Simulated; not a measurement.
# Pr2Lu2Se6S, a composed functional: a self-consistent calculation at fixed positions

Program: an electronic-structure code (development build), plane waves with its own PAW datasets. The cell is a crystal's, with a point defect. It was generated, and needn't be a real material.

## Input

Lengths are in Å, energies in eV and positions fractional. Keys for the starting density, mixing and convergence are left out.

```yaml
crystal:
  lattice:
    - [4.127181, 0.007947, 0.013254]
    - [2.050697, -6.688037, -0.016462]
    - [-0.032645, -0.035053, -10.216485]
  atoms:
    - { symbol: Pr, position: [0.753914, 0.4992, 0.766375] }
    - { symbol: Pr, position: [0.301358, 0.474092, 0.253739] }
    - { symbol: Lu, position: [0.978332, 0.022188, 0.002568] }
    - { symbol: Lu, position: [0.00026, 0.986933, 0.501941] }
    - { symbol: Se, position: [0.332863, 0.265263, 0.942497] }
    - { symbol: Se, position: [0.641621, 0.731947, 0.420614] }
    - { symbol: Se, position: [0.628552, 0.739764, 0.061158] }
    - { symbol: Se, position: [0.348575, 0.301227, 0.572787] }
    - { symbol: Se, position: [0.017629, 0.871072, 0.73989] }
    - { symbol: Se, position: [0.872487, 0.17847, 0.233912] }
    - { symbol: S, position: [0.411491, 0.00362, 0.209414] }
kpoints:
  mp_grid: { grid: [5, 3, 2], shift: [0.0, 0.5, 0.0] }
magnetization:
  spin_polarized: false
scf:
  occupations: { method: fermi_dirac }
  lower_state_search: "off"
hamiltonian:
  pseudopotentials: { kind: paw }
  xc:
    exchange: { pbe: { weight: 1.0, kappa: 0.988, mu: 0.1671 } }
    correlation: lda
basis:
  ecutwfc: 420
```

## Result

- Free energy: -77195.6147 eV per cell, -7017.7832 eV per atom (its zero depends on the PAW datasets)
- Energy extrapolated to zero smearing: -77195.0862 eV per cell
- Valence electrons: 178
- k-points at the start of the run: 16
- Spin: not polarised

Electrons near each atom are the smooth valence density's integral over a sphere (radii in Å: Pr 1.40, Lu 1.40, Se 1.40, S 1.32). The spheres may overlap, only waves up to 11 Å⁻¹ are summed, and the values aren't ionic charges.

| Atom | Electrons |
|---|---|
| Pr 1 | 10.32 |
| Pr 2 | 10.43 |
| Lu 3 | 23.01 |
| Lu 4 | 22.82 |
| Se 5 | 15.21 |
| Se 6 | 15.14 |
| Se 7 | 15.17 |
| Se 8 | 15.04 |
| Se 9 | 15.17 |
| Se 10 | 15.49 |
| S 11 | 5.57 |

Long-wave Fourier components of the smooth valence density, as its integral over the cell times exp(-iG·r), in electrons:

| h k l | d, Å | Re | Im |
|---|---|---|---|
| 0 0 1 | 10.216 | 4.24 | -6.31 |
| 0 1 0 | 6.692 | 37.0 | -5.08 |
| 0 1 1 | 5.615 | 1.98 | -9.53 |
| 0 1 -1 | 5.580 | 5.39 | -4.90 |
| 0 0 2 | 5.108 | 29.5 | -5.48 |
| 0 1 2 | 4.074 | 28.1 | -4.05 |
| 0 1 -2 | 4.047 | 36.5 | 6.87 |
| 1 0 0 | 3.948 | 24.4 | 6.33 |
| 1 1 0 | 3.940 | 23.2 | 2.96 |
| 1 0 -1 | 3.693 | -11.7 | -7.80 |
| 1 1 -1 | 3.681 | 10.8 | -6.60 |
| 1 0 1 | 3.673 | 9.62 | 13.3 |
| 1 1 1 | 3.671 | -17.1 | -7.04 |
| 0 0 3 | 3.405 | 2.19 | 1.42 |

This state isn't known to be the ground state.
